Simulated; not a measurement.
# Ba3Cd2Sb4, r2SCAN: a self-consistent calculation at fixed positions

Program: an electronic-structure code (development build), plane waves with its own PAW datasets. The cell is strained, with displaced atoms. It was generated, and needn't be a real material.

## Input

Lengths are in Å, energies in eV and positions fractional. Keys for the starting density, mixing and convergence are left out.

```yaml
crystal:
  lattice:
    - [0.070953, 4.836392, -0.008299]
    - [8.746474, -2.288205, 0.082687]
    - [2.798129, 0.054473, -6.993427]
  atoms:
    - { symbol: Ba, position: [0.132891, 0.275892, 0.415493] }
    - { symbol: Ba, position: [0.849852, 0.717913, 0.590357] }
    - { symbol: Ba, position: [0.990891, 0.996614, 0.993408] }
    - { symbol: Cd, position: [0.322254, 0.671788, 0.962206] }
    - { symbol: Cd, position: [0.664002, 0.335718, 0.029935] }
    - { symbol: Sb, position: [0.225053, 0.422172, 0.806005] }
    - { symbol: Sb, position: [0.779838, 0.587937, 0.177982] }
    - { symbol: Sb, position: [0.521349, 0.995696, 0.681559] }
    - { symbol: Sb, position: [0.526233, 0.999984, 0.323223] }
kpoints:
  mp_grid: { grid: [4, 3, 3], shift: [0.0, 0.0, 0.5] }
magnetization:
  spin_polarized: false
scf:
  occupations: { method: fermi_dirac, width: 0.0195 }
  lower_state_search: "off"
hamiltonian:
  pseudopotentials: { kind: paw }
  xc: r2scan
basis:
  ecutwfc: 500
```

## Result

- Free energy: -60434.4848 eV per cell, -6714.9428 eV per atom (its zero depends on the PAW datasets)
- Energy extrapolated to zero smearing: -60434.4848 eV per cell
- Valence electrons: 130
- k-points at the start of the run: 19
- Spin: not polarised

Electrons near each atom are the smooth valence density's integral over a sphere (radii in Å: Ba 1.40, Cd 1.40, Sb 1.40). The spheres may overlap, only waves up to 11 Å⁻¹ are summed, and the values aren't ionic charges.

| Atom | Electrons |
|---|---|
| Ba 1 | 7.36 |
| Ba 2 | 7.37 |
| Ba 3 | 7.40 |
| Cd 4 | 18.80 |
| Cd 5 | 18.77 |
| Sb 6 | 13.24 |
| Sb 7 | 13.25 |
| Sb 8 | 13.29 |
| Sb 9 | 13.26 |

Long-wave Fourier components of the smooth valence density, as the integral over the cell of the density times exp(-iG·r), in electrons:

| h k l | d, Å | Re | Im |
|---|---|---|---|
| 0 1 0 | 8.181 | -9.55 | 1.71 |
| 0 0 1 | 7.018 | 29.3 | 2.17 |
| 0 1 1 | 6.652 | -30.6 | 0.50 |
| 1 0 0 | 4.670 | -21.5 | 3.57 |
| 1 -1 0 | 4.604 | -18.9 | 3.27 |
| 0 1 -1 | 4.570 | -24.5 | 1.91 |
| 0 2 1 | 4.272 | -17.9 | 0.99 |
| 1 0 1 | 4.096 | 17.8 | -1.32 |
| 0 2 0 | 4.090 | 12.3 | 0.49 |
| 1 -1 -1 | 4.036 | 16.0 | -3.16 |
| 0 1 2 | 3.756 | -5.42 | 1.35 |
| 1 0 -1 | 3.709 | -25.3 | -0.40 |
| 1 -1 1 | 3.687 | -24.2 | -4.22 |
| 1 1 0 | 3.666 | -6.89 | 3.81 |

This state isn't known to be the ground state.
